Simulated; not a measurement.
# As2CaZn2, PBE: a self-consistent calculation at fixed positions

Program: an electronic-structure code (development build), plane waves with its own PAW datasets. The cell matches entry 7221219 of the Crystallography Open Database, at 1.006 times its volume per atom.

## Input

Lengths are in Å, energies in eV and positions fractional. Keys for the starting density, mixing and convergence are left out.

```yaml
crystal:
  lattice:
    - [4.170916, 0.0, 0.0]
    - [-2.085458, 3.612121, 0.0]
    - [0.0, 0.0, 7.025017]
  atoms:
    - { symbol: As, position: [0.3333, 0.6667, 0.2583] }
    - { symbol: As, position: [0.6667, 0.3333, 0.7417] }
    - { symbol: Ca, position: [0.0, 0.0, 0.0] }
    - { symbol: Zn, position: [0.3333, 0.6667, 0.6303] }
    - { symbol: Zn, position: [0.6667, 0.3333, 0.3697] }
kpoints:
  mp_grid: { grid: [5, 5, 3], shift: [0.0, 0.0, 0.0] }
magnetization:
  spin_polarized: false
scf:
  occupations: { method: fermi_dirac, width: 0.0313 }
  lower_state_search: "off"
hamiltonian:
  pseudopotentials: { kind: paw }
  xc: pbe
basis:
  ecutwfc: 420
```

## Result

- Free energy: -18170.4466 eV per cell, -3634.0893 eV per atom (its zero depends on the PAW datasets)
- Energy extrapolated to zero smearing: -18170.4466 eV per cell
- Valence electrons: 64
- k-points at the start of the run: 24
- Spin: not polarised

Electrons near each atom are the smooth valence density's integral over a sphere (radii in Å: As 1.40, Ca 1.40, Zn 1.40). The spheres may overlap, only waves up to 11 Å⁻¹ are summed, and the values aren't ionic charges.

| Atom | Electrons |
|---|---|
| As 1 | 14.28 |
| As 2 | 14.28 |
| Ca 3 | 8.43 |
| Zn 4 | 11.30 |
| Zn 5 | 11.30 |

Long-wave Fourier components of the smooth valence density, as its integral over the cell times exp(-iG·r), in electrons:

| h k l | d, Å | Re | Im |
|---|---|---|---|
| 0 0 1 | 7.025 | -7.89 | 0.00 |
| 0 1 0 | 3.612 | -14.1 | 0.00 |
| 1 0 0 | 3.612 | -14.1 | 0.00 |
| 1 -1 0 | 3.612 | -14.1 | 0.00 |
| 0 0 2 | 3.513 | -17.0 | 0.00 |
| 0 1 1 | 3.212 | 19.6 | 0.00 |
| 0 1 -1 | 3.212 | 5.15 | 0.00 |
| 1 0 1 | 3.212 | 5.15 | 0.00 |
| 1 0 -1 | 3.212 | 19.6 | 0.00 |
| 1 -1 1 | 3.212 | 19.6 | 0.00 |
| 1 -1 -1 | 3.212 | 5.16 | 0.00 |
| 0 1 2 | 2.518 | 25.6 | 0.00 |
| 0 1 -2 | 2.518 | 2.57 | 0.00 |
| 1 0 2 | 2.518 | 2.57 | 0.00 |

This state isn't known to be the ground state.
